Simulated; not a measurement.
# Eu2V2O6, PBE +U: a self-consistent calculation at fixed positions

Program: an electronic-structure code (development build), plane waves with its own PAW datasets. The cell is a known structure type with other elements put in, at an estimated volume. It was generated, and needn't be a real material.

## Input

Lengths are in Å, energies in eV and positions fractional. Keys for the starting density, mixing and convergence are left out.

```yaml
crystal:
  lattice:
    - [7.8125911, 0.0, 0.0]
    - [0.01117964, 3.90627657, 0.0]
    - [0.01117964, 0.01115067, 3.90626658]
  atoms:
    - { symbol: Eu, position: [0.0, 0.0, 0.0], spin: 7.0 }
    - { symbol: Eu, position: [0.5, 0.0, 0.0], spin: 7.0 }
    - { symbol: V, position: [0.24465, 0.4893, 0.4893], spin: 2.0 }
    - { symbol: V, position: [0.74465, 0.4893, 0.4893], spin: 2.0 }
    - { symbol: O, position: [0.25565, 0.5113, 0.02] }
    - { symbol: O, position: [0.75565, 0.5113, 0.02] }
    - { symbol: O, position: [0.01, 0.5113, 0.5113] }
    - { symbol: O, position: [0.51, 0.5113, 0.5113] }
    - { symbol: O, position: [0.25565, 0.02, 0.5113] }
    - { symbol: O, position: [0.75565, 0.02, 0.5113] }
kpoints:
  mp_grid: { grid: [3, 5, 5], shift: [0.0, 0.0, 0.0] }
magnetization:
  spin_polarized: true
scf:
  occupations: { method: fermi_dirac, width: 0.0894 }
hamiltonian:
  pseudopotentials: { kind: paw }
  xc: pbe
  hubbard:
    projectors: all-electron-ortho-atomic
    sites:
      - { species: Eu, l: f, u_eff: 7.03 }
      - { species: V, l: d, u_eff: 3.73 }
      - { species: O, l: p, u_eff: 6.82 }
basis:
  ecutwfc: 420
```

## Result

- Free energy: -26750.0264 eV per cell, -2675.0026 eV per atom (its zero depends on the PAW datasets)
- Energy extrapolated to zero smearing: -26750.0083 eV per cell
- Valence electrons: 96
- k-points at the start of the run: 38 (the crystal's symmetry wasn't imposed)
- Spin: collinear
- Total spin moment of the cell: about 16.0 μB

Electrons near each atom are the smooth valence density's integral over a sphere (radii in Å: Eu 1.40, V 1.40, O 0.95). The spheres may overlap, only waves up to 11 Å⁻¹ are summed, and the values aren't ionic charges. The spin moments are the program's own, from other spheres that don't overlap.

| Atom | Electrons | Spin moment, μB |
|---|---|---|
| Eu 1 | 14.77 | 6.78 |
| Eu 2 | 14.77 | 6.78 |
| V 3 | 13.23 | 0.89 |
| V 4 | 13.23 | 0.89 |
| O 5 | 5.83 | -0.04 |
| O 6 | 5.83 | -0.04 |
| O 7 | 5.83 | -0.04 |
| O 8 | 5.83 | -0.04 |
| O 9 | 5.83 | -0.04 |
| O 10 | 5.83 | -0.04 |

Long-wave Fourier components of the smooth valence density, as its integral over the cell times exp(-iG·r), in electrons:

| h k l | d, Å | Re | Im |
|---|---|---|---|
| 0 0 1 | 3.906 | -5.59 | -1.12 |
| 2 0 0 | 3.906 | -5.59 | -1.12 |
| 0 1 0 | 3.906 | -5.59 | -1.12 |
| 0 1 1 | 2.766 | 24.7 | 4.28 |
| 2 0 1 | 2.766 | 24.7 | 4.28 |
| 2 1 0 | 2.766 | 24.7 | 4.28 |
| 2 0 -1 | 2.758 | 24.8 | 0.00 |
| 2 -1 0 | 2.758 | 24.8 | 0.00 |
| 0 1 -1 | 2.758 | 24.8 | 0.00 |
| 2 1 1 | 2.262 | 23.1 | -8.41 |
| 2 -1 -1 | 2.253 | 23.2 | 2.81 |
| 2 1 -1 | 2.253 | 23.2 | -2.81 |
| 2 -1 1 | 2.253 | 23.2 | -2.81 |
| 0 0 2 | 1.953 | 40.1 | -1.76 |

This state isn't known to be the ground state.
